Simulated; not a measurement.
# HSiGaP, RPBE: a self-consistent calculation at fixed positions

Program: an electronic-structure code (development build), plane waves with its own PAW datasets. The cell is a known structure type with other elements put in, then strained and with its atoms displaced. It was generated, and needn't be a real material.

## Input

Lengths are in Å, energies in eV and positions fractional. Keys for the starting density, mixing and convergence are left out.

```yaml
crystal:
  lattice:
    - [3.83411, 0.015907, 0.031408]
    - [-1.903279, 3.329774, -0.002102]
    - [0.036565, 0.018285, 4.41633]
  atoms:
    - { symbol: H, position: [0.666913, 0.343257, 0.942862] }
    - { symbol: Si, position: [0.329455, 0.653666, 0.434344] }
    - { symbol: Ga, position: [0.658564, 0.315277, 0.565828] }
    - { symbol: P, position: [0.016121, 0.003366, 0.999871] }
kpoints:
  mp_grid: { grid: [5, 5, 4], shift: [0.5, 0.0, 0.5] }
magnetization:
  spin_polarized: false
scf:
  occupations: { method: fermi_dirac, width: 0.1349 }
  lower_state_search: "off"
hamiltonian:
  pseudopotentials: { kind: paw }
  xc: rpbe
basis:
  ecutwfc: 420
```

## Result

- Free energy: -5199.1826 eV per cell, -1299.7957 eV per atom (its zero depends on the PAW datasets)
- Energy extrapolated to zero smearing: -5199.1296 eV per cell
- Valence electrons: 23
- k-points at the start of the run: 50
- Spin: not polarised

Electrons near each atom are the smooth valence density's integral over a sphere (radii in Å: H 0.66, Si 1.40, Ga 1.40, P 1.39). The spheres may overlap, only waves up to 11 Å⁻¹ are summed, and the values aren't ionic charges.

| Atom | Electrons |
|---|---|
| H 1 | 0.61 |
| Si 2 | 3.43 |
| Ga 3 | 12.56 |
| P 4 | 4.04 |

Long-wave Fourier components of the smooth valence density, as its integral over the cell times exp(-iG·r), in electrons:

| h k l | d, Å | Re | Im |
|---|---|---|---|
| 0 0 1 | 4.416 | -8.06 | 3.72 |
| 0 1 0 | 3.338 | -2.90 | -8.28 |
| 1 0 0 | 3.336 | -4.11 | 7.23 |
| 1 -1 0 | 3.313 | -4.14 | -7.54 |
| 1 0 1 | 2.686 | 2.24 | -7.46 |
| 0 1 1 | 2.673 | 7.91 | 4.79 |
| 1 -1 1 | 2.663 | 8.79 | 3.45 |
| 0 1 -1 | 2.652 | 0.86 | 7.43 |
| 1 0 -1 | 2.639 | 8.64 | -3.76 |
| 1 -1 -1 | 2.637 | 2.25 | 7.15 |
| 0 0 2 | 2.208 | 6.26 | -4.98 |
| 1 1 0 | 1.931 | 7.11 | 1.04 |
| 1 -2 0 | 1.918 | 7.01 | -1.11 |
| 2 -1 0 | 1.917 | 7.13 | -0.08 |

This state isn't known to be the ground state.
